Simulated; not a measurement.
# TbSb, r2SCAN: a self-consistent calculation at fixed positions

Program: an electronic-structure code (development build), plane waves with its own PAW datasets. The cell is a known structure type with other elements put in, at an estimated volume. It was generated, and needn't be a real material.

## Input

Lengths are in Å, energies in eV and positions fractional. Keys for the starting density, mixing and convergence are left out.

```yaml
crystal:
  lattice:
    - [0.0, 3.03559671, 3.03559671]
    - [3.03559671, 0.0, 3.03559671]
    - [3.03559671, 3.03559671, 0.0]
  atoms:
    - { symbol: Tb, position: [0.0, 0.0, 0.0], spin: 6.0 }
    - { symbol: Sb, position: [0.5, 0.5, 0.5] }
kpoints:
  mp_grid: { grid: [5, 5, 5], shift: [0.0, 0.0, 0.0] }
magnetization:
  spin_polarized: true
scf:
  occupations: { method: gaussian, width: 0.0651 }
hamiltonian:
  pseudopotentials: { kind: paw }
  xc: r2scan
basis:
  ecutwfc: 500
```

## Result

- Free energy: -16458.7109 eV per cell, -8229.3554 eV per atom (its zero depends on the PAW datasets)
- Energy extrapolated to zero smearing: -16458.7103 eV per cell
- Valence electrons: 34
- k-points at the start of the run: 10
- Spin: collinear
- Total spin moment of the cell: about 6.0 μB

Electrons near each atom are the smooth valence density's integral over a sphere (radii in Å: Tb 1.40, Sb 1.40). The spheres may overlap, only waves up to 11 Å⁻¹ are summed, and the values aren't ionic charges. The spin moments are the program's own, from other spheres that don't overlap.

| Atom | Electrons | Spin moment, μB |
|---|---|---|
| Tb 1 | 16.72 | 6.00 |
| Sb 2 | 13.41 | -0.05 |

Long-wave Fourier components of the smooth valence density, as its integral over the cell times exp(-iG·r), in electrons:

| h k l | d, Å | Re | Im |
|---|---|---|---|
| 0 0 1 | 3.505 | 2.69 | 0.00 |
| 0 1 0 | 3.505 | 2.69 | 0.00 |
| 1 0 0 | 3.505 | 2.69 | 0.00 |
| 1 1 1 | 3.505 | 2.69 | 0.00 |
| 0 1 1 | 3.036 | 20.6 | 0.00 |
| 1 0 1 | 3.036 | 20.6 | 0.00 |
| 1 1 0 | 3.036 | 20.6 | 0.00 |
| 0 1 -1 | 2.147 | 14.6 | 0.00 |
| 1 0 -1 | 2.147 | 14.6 | 0.00 |
| 1 1 2 | 2.147 | 14.6 | 0.00 |
| 1 2 1 | 2.147 | 14.6 | 0.00 |
| 1 -1 0 | 2.147 | 14.6 | 0.00 |
| 2 1 1 | 2.147 | 14.6 | 0.00 |
| 0 1 2 | 1.831 | 1.57 | 0.00 |

This state isn't known to be the ground state. An open f shell has many self-consistent states, and a run often ends in a higher one.
